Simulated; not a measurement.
# FeSnAg2S4, PBE: a self-consistent calculation at fixed positions

Program: an electronic-structure code (development build), plane waves with its own PAW datasets. The cell is strained, with displaced atoms. It was generated, and needn't be a real material.

## Input

Lengths are in Å, energies in eV and positions fractional. Keys for the starting density, mixing and convergence are left out.

```yaml
crystal:
  lattice:
    - [0.008832, 5.588514, -0.007858]
    - [5.583184, 0.008832, 0.012447]
    - [2.784125, 2.806175, -5.318705]
  atoms:
    - { symbol: Fe, position: [0.973794, 0.004535, 0.013758] }
    - { symbol: Sn, position: [0.509179, 0.471074, 0.992255] }
    - { symbol: Ag, position: [0.249387, 0.767157, 0.501209] }
    - { symbol: Ag, position: [0.768822, 0.232356, 0.50983] }
    - { symbol: S, position: [0.35173, 0.403428, 0.745489] }
    - { symbol: S, position: [0.629581, 0.157972, 0.234626] }
    - { symbol: S, position: [0.876052, 0.860436, 0.788412] }
    - { symbol: S, position: [0.201406, 0.637161, 0.214621] }
kpoints:
  mp_grid: { grid: [4, 4, 4], shift: [0.0, 0.5, 0.5] }
magnetization:
  spin_polarized: false
scf:
  occupations: { method: fermi_dirac }
  lower_state_search: "off"
hamiltonian:
  pseudopotentials: { kind: paw }
  xc: pbe
basis:
  ecutwfc: 420
```

## Result

- Free energy: -29292.4497 eV per cell, -3661.5562 eV per atom (its zero depends on the PAW datasets)
- Energy extrapolated to zero smearing: -29292.2981 eV per cell
- Valence electrons: 92
- k-points at the start of the run: 32
- Spin: not polarised

Electrons near each atom are the smooth valence density's integral over a sphere (radii in Å: Fe 1.40, Sn 1.40, Ag 1.40, S 1.32). The spheres may overlap, only waves up to 11 Å⁻¹ are summed, and the values aren't ionic charges.

| Atom | Electrons |
|---|---|
| Fe 1 | 15.52 |
| Sn 2 | 12.80 |
| Ag 3 | 18.36 |
| Ag 4 | 18.10 |
| S 5 | 5.53 |
| S 6 | 5.69 |
| S 7 | 5.55 |
| S 8 | 5.51 |

Long-wave Fourier components of the smooth valence density, as its integral over the cell times exp(-iG·r), in electrons:

| h k l | d, Å | Re | Im |
|---|---|---|---|
| 0 0 1 | 5.321 | -4.99 | 0.48 |
| 1 0 1 | 4.954 | 0.48 | 3.82 |
| 0 1 0 | 4.953 | 5.30 | -1.84 |
| 1 0 0 | 4.942 | 3.50 | 1.33 |
| 0 1 1 | 4.935 | -0.32 | -3.12 |
| 1 1 1 | 3.956 | -7.11 | 3.88 |
| 1 -1 0 | 3.943 | -6.83 | 3.56 |
| 1 1 0 | 3.176 | 48.3 | 12.2 |
| 1 -1 1 | 3.176 | 45.3 | 8.33 |
| 1 1 2 | 3.173 | 44.6 | -13.1 |
| 1 -1 -1 | 3.160 | 45.0 | -10.5 |
| 0 1 -1 | 3.000 | 0.85 | 0.45 |
| 1 0 2 | 2.999 | 5.58 | 1.14 |
| 1 0 -1 | 2.991 | 2.83 | 2.55 |

This state isn't known to be the ground state.
